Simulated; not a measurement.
# Cu4Te4F, PBE: a self-consistent calculation at fixed positions

Program: an electronic-structure code (development build), plane waves with its own PAW datasets. The cell is a crystal's, with a point defect. It was generated, and needn't be a real material.

## Input

Lengths are in Å, energies in eV and positions fractional. Keys for the starting density, mixing and convergence are left out.

```yaml
crystal:
  lattice:
    - [6.3599, 0.030651, -0.031592]
    - [0.019873, 4.131596, -0.009552]
    - [3.144995, -0.000975, 6.997835]
  atoms:
    - { symbol: Cu, position: [0.266949, 0.504475, 0.455547] }
    - { symbol: Cu, position: [0.780969, 0.503109, 0.443623] }
    - { symbol: Cu, position: [0.465588, 0.997498, 0.550575] }
    - { symbol: Cu, position: [0.988003, 0.018396, 0.547926] }
    - { symbol: Te, position: [0.382587, 0.992734, 0.221933] }
    - { symbol: Te, position: [0.872694, 0.007564, 0.215527] }
    - { symbol: Te, position: [0.369095, 0.493564, 0.771432] }
    - { symbol: Te, position: [0.85608, 0.497048, 0.769251] }
    - { symbol: F, position: [0.471821, 0.091717, 0.902203] }
kpoints:
  mp_grid: { grid: [3, 4, 3], shift: [0.0, 0.0, 0.0] }
magnetization:
  spin_polarized: false
scf:
  occupations: { method: fermi_dirac }
  lower_state_search: "off"
hamiltonian:
  pseudopotentials: { kind: paw }
  xc: pbe
basis:
  ecutwfc: 420
```

## Result

- Free energy: -55227.2329 eV per cell, -6136.3592 eV per atom (its zero depends on the PAW datasets)
- Energy extrapolated to zero smearing: -55227.1686 eV per cell
- Valence electrons: 147
- k-points at the start of the run: 19
- Spin: not polarised

Electrons near each atom are the smooth valence density's integral over a sphere (radii in Å: Cu 1.40, Te 1.40, F 0.96). The spheres may overlap, only waves up to 11 Å⁻¹ are summed, and the values aren't ionic charges.

| Atom | Electrons |
|---|---|
| Cu 1 | 18.62 |
| Cu 2 | 18.54 |
| Cu 3 | 18.59 |
| Cu 4 | 18.60 |
| Te 5 | 14.08 |
| Te 6 | 14.08 |
| Te 7 | 14.11 |
| Te 8 | 14.12 |
| F 9 | 6.71 |

Long-wave Fourier components of the smooth valence density, as its integral over the cell times exp(-iG·r), in electrons:

| h k l | d, Å | Re | Im |
|---|---|---|---|
| 0 0 1 | 7.013 | -53.6 | 3.94 |
| 1 0 0 | 5.814 | -5.95 | -2.47 |
| 1 0 1 | 5.771 | -4.63 | -2.25 |
| 0 1 0 | 4.131 | 5.05 | -4.87 |
| 1 0 -1 | 3.785 | -8.57 | 6.46 |
| 1 0 2 | 3.749 | -0.52 | -9.52 |
| 0 1 -1 | 3.567 | 2.34 | 18.1 |
| 0 1 1 | 3.553 | 8.57 | -21.8 |
| 0 0 2 | 3.507 | 12.2 | 3.06 |
| 1 1 0 | 3.385 | -5.40 | -2.37 |
| 1 1 1 | 3.370 | -4.06 | 3.15 |
| 1 -1 0 | 3.351 | -5.96 | -3.38 |
| 1 -1 1 | 3.348 | 1.16 | -3.22 |
| 2 0 1 | 3.180 | 3.19 | 8.19 |

This state isn't known to be the ground state.
